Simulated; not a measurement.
# O6Sc2Pt2, LDA: a self-consistent calculation at fixed positions

Program: an electronic-structure code (development build), plane waves with its own PAW datasets. The cell is a known structure type with other elements put in, at an estimated volume, with no exact symmetry. It was generated, and needn't be a real material.

## Input

Lengths are in Å, energies in eV and positions fractional. Keys for the starting density, mixing and convergence are left out.

```yaml
crystal:
  lattice:
    - [3.11529387, -0.03220471, -0.02407576]
    - [1.60875102, -4.90429543, -0.00244589]
    - [0.05662759, 0.01421817, -7.24059902]
  atoms:
    - { symbol: O, position: [0.930927, 0.196751, 0.729303] }
    - { symbol: O, position: [0.08973, 0.866311, 0.23682] }
    - { symbol: Sc, position: [0.216131, 0.489956, 0.7471] }
    - { symbol: Sc, position: [0.741948, 0.491251, 0.254952] }
    - { symbol: O, position: [0.634603, 0.741876, 0.951854] }
    - { symbol: O, position: [0.336349, 0.251519, 0.458482] }
    - { symbol: O, position: [0.350374, 0.244076, 0.05414] }
    - { symbol: O, position: [0.679863, 0.753047, 0.54209] }
    - { symbol: Pt, position: [0.974253, 0.984018, 0.00016] }
    - { symbol: Pt, position: [0.971645, 0.011229, 0.503535] }
kpoints:
  mp_grid: { grid: [6, 4, 3], shift: [0.5, 0.0, 0.5] }
magnetization:
  spin_polarized: false
scf:
  occupations: { method: gaussian, width: 0.0282 }
  lower_state_search: "off"
hamiltonian:
  pseudopotentials: { kind: paw }
  xc: lda
basis:
  ecutwfc: 420
```

## Result

- Free energy: -31998.8073 eV per cell, -3199.8807 eV per atom (its zero depends on the PAW datasets)
- Energy extrapolated to zero smearing: -31998.8049 eV per cell
- Valence electrons: 94
- k-points at the start of the run: 36
- Spin: not polarised

Electrons near each atom are the smooth valence density's integral over a sphere (radii in Å: O 0.95, Sc 1.40, Pt 1.40). The spheres may overlap, only waves up to 11 Å⁻¹ are summed, and the values aren't ionic charges.

| Atom | Electrons |
|---|---|
| O 1 | 5.78 |
| O 2 | 5.78 |
| Sc 3 | 9.72 |
| Sc 4 | 9.43 |
| O 5 | 5.71 |
| O 6 | 5.73 |
| O 7 | 5.65 |
| O 8 | 5.72 |
| Pt 9 | 17.82 |
| Pt 10 | 17.98 |

Long-wave Fourier components of the smooth valence density, as its integral over the cell times exp(-iG·r), in electrons:

| h k l | d, Å | Re | Im |
|---|---|---|---|
| 0 0 1 | 7.240 | -0.94 | 0.14 |
| 0 1 0 | 4.887 | 17.3 | -1.65 |
| 0 1 -1 | 4.059 | -2.53 | 4.85 |
| 0 1 1 | 4.043 | 3.11 | 1.69 |
| 0 0 2 | 3.620 | 17.0 | -2.75 |
| 1 1 0 | 2.986 | 12.5 | 1.60 |
| 1 0 0 | 2.950 | 19.9 | 3.10 |
| 0 1 -2 | 2.915 | 30.0 | 3.72 |
| 0 1 2 | 2.903 | 27.2 | 0.25 |
| 1 1 1 | 2.773 | -3.90 | -1.94 |
| 1 0 1 | 2.747 | 2.12 | 1.07 |
| 1 1 -1 | 2.747 | 5.28 | 3.91 |
| 1 0 -1 | 2.717 | -4.75 | -3.10 |
| 0 2 0 | 2.444 | 8.75 | 2.73 |

This state isn't known to be the ground state.
